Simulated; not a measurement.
# Tl2Au2P2Se6, PBE: a self-consistent calculation at fixed positions

Program: an electronic-structure code (development build), plane waves with its own PAW datasets. The cell is strained, with displaced atoms. It was generated, and needn't be a real material.

## Input

Lengths are in Å, energies in eV and positions fractional. Keys for the starting density, mixing and convergence are left out.

```yaml
crystal:
  lattice:
    - [6.081566, 3.490637, 0.05435]
    - [6.132219, -3.577137, 0.050775]
    - [-1.968958, -3.52379, -7.150905]
  atoms:
    - { symbol: Tl, position: [0.060229, 0.281726, 0.778549] }
    - { symbol: Tl, position: [0.944116, 0.725283, 0.234095] }
    - { symbol: Au, position: [0.241861, 0.747234, 0.002102] }
    - { symbol: Au, position: [0.754524, 0.239427, 0.998852] }
    - { symbol: P, position: [0.367277, 0.040413, 0.350762] }
    - { symbol: P, position: [0.616413, 0.972979, 0.649178] }
    - { symbol: Se, position: [0.424434, 0.228765, 0.189389] }
    - { symbol: Se, position: [0.574129, 0.77211, 0.812498] }
    - { symbol: Se, position: [0.004953, 0.808917, 0.672646] }
    - { symbol: Se, position: [0.519607, 0.681517, 0.322479] }
    - { symbol: Se, position: [0.015963, 0.183308, 0.324788] }
    - { symbol: Se, position: [0.48603, 0.324684, 0.673422] }
kpoints:
  mp_grid: { grid: [4, 3, 3], shift: [0.0, 0.5, 0.5] }
magnetization:
  spin_polarized: false
scf:
  occupations: { method: fermi_dirac }
  lower_state_search: "off"
hamiltonian:
  pseudopotentials: { kind: paw }
  xc: pbe
basis:
  ecutwfc: 420
```

## Result

- Free energy: -83514.7730 eV per cell, -6959.5644 eV per atom (its zero depends on the PAW datasets)
- Energy extrapolated to zero smearing: -83514.7720 eV per cell
- Valence electrons: 170
- k-points at the start of the run: 19
- Spin: not polarised

Electrons near each atom are the smooth valence density's integral over a sphere (radii in Å: Tl 1.40, Au 1.40, P 1.39, Se 1.40). The spheres may overlap, only waves up to 11 Å⁻¹ are summed, and the values aren't ionic charges.

| Atom | Electrons |
|---|---|
| Tl 1 | 11.15 |
| Tl 2 | 11.14 |
| Au 3 | 17.94 |
| Au 4 | 17.93 |
| P 5 | 5.32 |
| P 6 | 5.05 |
| Se 7 | 15.08 |
| Se 8 | 15.06 |
| Se 9 | 15.12 |
| Se 10 | 15.14 |
| Se 11 | 15.35 |
| Se 12 | 15.17 |

Long-wave Fourier components of the smooth valence density, as its integral over the cell times exp(-iG·r), in electrons:

| h k l | d, Å | Re | Im |
|---|---|---|---|
| 0 0 1 | 7.132 | 17.1 | -0.58 |
| 0 1 0 | 5.916 | 6.78 | 0.33 |
| 1 1 0 | 5.868 | 19.1 | 1.29 |
| 1 0 -1 | 5.852 | 4.54 | 0.83 |
| 0 1 1 | 5.334 | -8.53 | -1.81 |
| 1 1 -1 | 5.310 | 30.0 | -0.29 |
| 1 0 0 | 5.280 | -9.13 | -1.96 |
| 0 1 -1 | 4.038 | 5.98 | 0.64 |
| 1 0 -2 | 4.021 | 7.67 | -0.32 |
| 1 1 1 | 4.018 | 6.16 | 1.83 |
| 0 0 2 | 3.566 | -35.4 | 0.69 |
| 1 2 0 | 3.550 | 1.07 | 0.16 |
| 1 -1 -1 | 3.534 | -29.7 | 4.86 |
| 0 1 2 | 3.513 | -9.52 | 0.08 |

This state isn't known to be the ground state.
